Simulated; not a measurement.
# GdGa2, PBE: a self-consistent calculation at fixed positions

Program: an electronic-structure code (development build), plane waves with its own PAW datasets. The cell matches entry 1522685 of the Crystallography Open Database, at 0.989 times its volume per atom.

## Input

Lengths are in Å, energies in eV and positions fractional. Keys for the starting density, mixing and convergence are left out.

```yaml
crystal:
  lattice:
    - [4.207561, 0.0, 0.0]
    - [-2.103781, 3.64386, 0.0]
    - [0.0, 0.0, 4.121876]
  atoms:
    - { symbol: Gd, position: [0.0, 0.0, 0.0] }
    - { symbol: Ga, position: [0.3333, 0.6667, 0.5] }
    - { symbol: Ga, position: [0.6666, 0.3333, 0.5] }
kpoints:
  mp_grid: { grid: [5, 5, 5], shift: [0.0, 0.0, 0.5] }
magnetization:
  spin_polarized: false
scf:
  occupations: { method: fermi_dirac }
  lower_state_search: "off"
hamiltonian:
  pseudopotentials: { kind: paw }
  xc: pbe
basis:
  ecutwfc: 420
```

## Result

- Free energy: -16893.0349 eV per cell, -5631.0116 eV per atom (its zero depends on the PAW datasets)
- Energy extrapolated to zero smearing: -16892.5938 eV per cell
- Valence electrons: 44
- k-points at the start of the run: 27
- Spin: not polarised

Electrons near each atom are the smooth valence density's integral over a sphere (radii in Å: Gd 1.40, Ga 1.40). The spheres may overlap, only waves up to 11 Å⁻¹ are summed, and the values aren't ionic charges.

| Atom | Electrons |
|---|---|
| Gd 1 | 15.84 |
| Ga 2 | 12.35 |
| Ga 3 | 12.35 |

Long-wave Fourier components of the smooth valence density, as its integral over the cell times exp(-iG·r), in electrons:

| h k l | d, Å | Re | Im |
|---|---|---|---|
| 0 0 1 | 4.122 | -7.92 | 0.00 |
| 0 1 0 | 3.644 | 2.10 | 0.00 |
| 1 0 0 | 3.644 | 2.09 | 0.00 |
| 1 -1 0 | 3.644 | 2.09 | 0.00 |
| 0 1 1 | 2.730 | 18.2 | 0.00 |
| 0 1 -1 | 2.730 | 18.2 | 0.00 |
| 1 0 1 | 2.730 | 18.2 | 0.00 |
| 1 0 -1 | 2.730 | 18.2 | 0.00 |
| 1 -1 1 | 2.730 | 18.2 | 0.00 |
| 1 -1 -1 | 2.730 | 18.2 | 0.00 |
| 1 1 0 | 2.104 | 21.4 | 0.00 |
| 1 -2 0 | 2.104 | 21.4 | 0.00 |
| 2 -1 0 | 2.104 | 21.4 | 0.01 |
| 0 0 2 | 2.061 | 21.1 | 0.00 |

This state isn't known to be the ground state.
